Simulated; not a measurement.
# Sn2LaNi2, PBE: a self-consistent calculation at fixed positions

Program: an electronic-structure code (development build), plane waves with its own PAW datasets. The cell is strained, with displaced atoms. It was generated, and needn't be a real material.

## Input

Lengths are in Å, energies in eV and positions fractional. Keys for the starting density, mixing and convergence are left out.

```yaml
crystal:
  lattice:
    - [-0.006491, 4.481629, 0.012761]
    - [4.418548, -0.006491, -0.009197]
    - [2.216533, 2.222994, -5.040168]
  atoms:
    - { symbol: Sn, position: [0.400831, 0.357505, 0.249635] }
    - { symbol: Sn, position: [0.605418, 0.597258, 0.74195] }
    - { symbol: La, position: [0.964515, 0.965006, 0.058354] }
    - { symbol: Ni, position: [0.785243, 0.178156, 0.493693] }
    - { symbol: Ni, position: [0.343545, 0.774935, 0.477817] }
kpoints:
  mp_grid: { grid: [5, 5, 4], shift: [0.0, 0.5, 0.5] }
magnetization:
  spin_polarized: false
scf:
  occupations: { method: gaussian, width: 0.0571 }
  lower_state_search: "off"
hamiltonian:
  pseudopotentials: { kind: paw }
  xc: pbe
basis:
  ecutwfc: 420
```

## Result

- Free energy: -29978.9941 eV per cell, -5995.7988 eV per atom (its zero depends on the PAW datasets)
- Energy extrapolated to zero smearing: -29978.9911 eV per cell
- Valence electrons: 75
- k-points at the start of the run: 50
- Spin: not polarised

Electrons near each atom are the smooth valence density's integral over a sphere (radii in Å: Sn 1.40, La 1.40, Ni 1.38). The spheres may overlap, only waves up to 11 Å⁻¹ are summed, and the values aren't ionic charges.

| Atom | Electrons |
|---|---|
| Sn 1 | 12.67 |
| Sn 2 | 12.68 |
| La 3 | 8.26 |
| Ni 4 | 17.75 |
| Ni 5 | 17.95 |

Long-wave Fourier components of the smooth valence density, as its integral over the cell times exp(-iG·r), in electrons:

| h k l | d, Å | Re | Im |
|---|---|---|---|
| 0 0 1 | 5.042 | -25.9 | -5.60 |
| 1 0 0 | 4.104 | -15.5 | 3.92 |
| 1 0 1 | 4.087 | -1.87 | -2.22 |
| 0 1 1 | 4.053 | -14.8 | -4.99 |
| 0 1 0 | 4.041 | 0.39 | 0.58 |
| 1 -1 0 | 3.151 | -2.62 | 11.9 |
| 1 1 1 | 3.142 | -4.20 | 7.04 |
| 1 0 -1 | 2.696 | 17.1 | -1.45 |
| 1 0 2 | 2.682 | 12.8 | -0.68 |
| 0 1 2 | 2.680 | 18.7 | 2.29 |
| 1 -1 -1 | 2.680 | 24.7 | -14.5 |
| 0 1 -1 | 2.670 | 3.92 | 2.42 |
| 1 1 0 | 2.668 | 27.2 | -4.13 |
| 1 1 2 | 2.665 | 23.5 | -3.35 |

This state isn't known to be the ground state.
